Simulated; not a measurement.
# Li3Hg3, PBEsol: a self-consistent calculation at fixed positions

Program: an electronic-structure code (development build), plane waves with its own PAW datasets. The cell is a slab in vacuum. It was generated, and needn't be a real material.

## Input

Lengths are in Å, energies in eV and positions fractional. Keys for the starting density, mixing and convergence are left out.

```yaml
crystal:
  lattice:
    - [3.083522, 0.0, 0.0]
    - [0.171628, 3.267559, 0.0]
    - [0.0, 0.0, 19.22193]
  atoms:
    - { symbol: Li, position: [0.489714, 0.532, 0.11152] }
    - { symbol: Li, position: [0.456623, 0.55515, 0.292064] }
    - { symbol: Li, position: [0.346933, 0.568529, 0.472486] }
    - { symbol: Hg, position: [0.054216, 0.997624, 0.042522] }
    - { symbol: Hg, position: [0.897023, 0.035588, 0.203861] }
    - { symbol: Hg, position: [0.874982, 0.123021, 0.376514] }
kpoints:
  mp_grid: { grid: [6, 6, 1], shift: [0.5, 0.5, 0.0] }
magnetization:
  spin_polarized: false
scf:
  occupations: { method: fermi_dirac }
  lower_state_search: "off"
hamiltonian:
  pseudopotentials: { kind: paw }
  xc: pbesol
basis:
  ecutwfc: 420
```

## Result

- Free energy: -41614.2278 eV per cell, -6935.7046 eV per atom (its zero depends on the PAW datasets)
- Energy extrapolated to zero smearing: -41614.1959 eV per cell
- Valence electrons: 69
- k-points at the start of the run: 18
- Spin: not polarised

Electrons near each atom are the smooth valence density's integral over a sphere (radii in Å: Li 1.40, Hg 1.40). The spheres may overlap, only waves up to 11 Å⁻¹ are summed, and the values aren't ionic charges.

| Atom | Electrons |
|---|---|
| Li 1 | 3.09 |
| Li 2 | 2.94 |
| Li 3 | 2.51 |
| Hg 4 | 18.60 |
| Hg 5 | 18.63 |
| Hg 6 | 18.62 |

Long-wave Fourier components of the smooth valence density, as its integral over the cell times exp(-iG·r), in electrons:

| h k l | d, Å | Re | Im |
|---|---|---|---|
| 0 0 1 | 19.222 | 9.19 | -43.2 |
| 0 0 2 | 9.611 | 1.46 | -1.44 |
| 0 0 3 | 6.407 | 9.37 | -16.0 |
| 0 0 4 | 4.806 | -1.30 | 0.03 |
| 0 0 5 | 3.844 | 23.8 | -7.72 |
| 0 1 0 | 3.268 | 30.5 | -10.3 |
| 0 1 1 | 3.221 | 2.12 | -13.8 |
| 0 1 -1 | 3.221 | 18.5 | 24.5 |
| 0 0 6 | 3.204 | 0.98 | -33.9 |
| 0 1 2 | 3.094 | 7.68 | -1.31 |
| 0 1 -2 | 3.094 | -6.87 | 6.50 |
| 1 0 0 | 3.079 | 26.4 | 10.4 |
| 1 0 1 | 3.041 | 19.6 | -22.7 |
| 1 0 -1 | 3.041 | -3.62 | 9.09 |

This state isn't known to be the ground state.
